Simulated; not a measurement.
# Li4Cd2S8Ge2, PBE: a self-consistent calculation at fixed positions

Program: an electronic-structure code (development build), plane waves with its own PAW datasets. The cell is a crystal's, with a point defect. It was generated, and needn't be a real material.

## Input

Lengths are in Å, energies in eV and positions fractional. Keys for the starting density, mixing and convergence are left out.

```yaml
crystal:
  lattice:
    - [6.716322, -0.085944, -0.100349]
    - [-0.089977, 6.54351, -0.020795]
    - [-0.135541, -0.024872, 7.761503]
  atoms:
    - { symbol: Li, position: [0.059701, 0.864173, 0.889022] }
    - { symbol: Li, position: [0.53218, 0.17368, 0.388546] }
    - { symbol: Li, position: [0.539068, 0.692657, 0.116905] }
    - { symbol: Li, position: [0.042234, 0.335702, 0.60069] }
    - { symbol: Cd, position: [0.529381, 0.6877, 0.642692] }
    - { symbol: Cd, position: [0.043115, 0.323267, 0.134206] }
    - { symbol: S, position: [0.025363, 0.809181, 0.375106] }
    - { symbol: Ge, position: [0.518762, 0.180283, 0.884975] }
    - { symbol: Ge, position: [0.633311, 0.340345, 0.658935] }
    - { symbol: S, position: [0.149763, 0.657512, 0.154746] }
    - { symbol: S, position: [0.643626, 0.864118, 0.879108] }
    - { symbol: S, position: [0.147394, 0.121871, 0.384064] }
    - { symbol: S, position: [0.663768, 0.82269, 0.395186] }
    - { symbol: S, position: [0.161783, 0.208187, 0.888631] }
    - { symbol: S, position: [0.154494, 0.648364, 0.627861] }
    - { symbol: S, position: [0.660476, 0.323167, 0.125304] }
kpoints:
  mp_grid: { grid: [3, 3, 3], shift: [0.0, 0.5, 0.0] }
magnetization:
  spin_polarized: false
scf:
  occupations: { method: fermi_dirac }
  lower_state_search: "off"
hamiltonian:
  pseudopotentials: { kind: paw }
  xc: pbe
basis:
  ecutwfc: 420
```

## Result

- Free energy: -33138.4757 eV per cell, -2071.1547 eV per atom (its zero depends on the PAW datasets)
- Energy extrapolated to zero smearing: -33138.3795 eV per cell
- Valence electrons: 128
- k-points at the start of the run: 14
- Spin: not polarised

Electrons near each atom are the smooth valence density's integral over a sphere (radii in Å: Li 1.40, Cd 1.40, S 1.32, Ge 1.40). The spheres may overlap, only waves up to 11 Å⁻¹ are summed, and the values aren't ionic charges.

| Atom | Electrons |
|---|---|
| Li 1 | 2.69 |
| Li 2 | 2.80 |
| Li 3 | 2.84 |
| Li 4 | 3.03 |
| Cd 5 | 19.16 |
| Cd 6 | 19.11 |
| S 7 | 5.26 |
| Ge 8 | 13.30 |
| Ge 9 | 13.10 |
| S 10 | 5.45 |
| S 11 | 5.50 |
| S 12 | 5.38 |
| S 13 | 5.35 |
| S 14 | 5.48 |
| S 15 | 5.27 |
| S 16 | 5.37 |

Long-wave Fourier components of the smooth valence density, as the integral over the cell of the density times exp(-iG·r), in electrons:

| h k l | d, Å | Re | Im |
|---|---|---|---|
| 0 0 1 | 7.758 | 2.38 | 12.3 |
| 1 0 0 | 6.712 | -13.8 | 4.30 |
| 0 1 0 | 6.542 | -11.5 | -13.5 |
| 1 0 -1 | 5.160 | 22.2 | 30.7 |
| 0 1 -1 | 5.019 | 10.5 | -22.6 |
| 1 0 1 | 4.996 | 0.79 | -42.2 |
| 0 1 1 | 4.984 | -2.45 | -25.6 |
| 1 -1 0 | 4.748 | -1.71 | 10.1 |
| 1 1 0 | 4.623 | -2.56 | -11.8 |
| 1 -1 -1 | 4.083 | -19.5 | -1.59 |
| 1 1 -1 | 4.020 | -11.0 | -5.83 |
| 1 -1 1 | 4.018 | 0.25 | 4.67 |
| 1 1 1 | 3.925 | -17.5 | 17.9 |
| 0 0 2 | 3.879 | -6.15 | -22.5 |

This state isn't known to be the ground state.
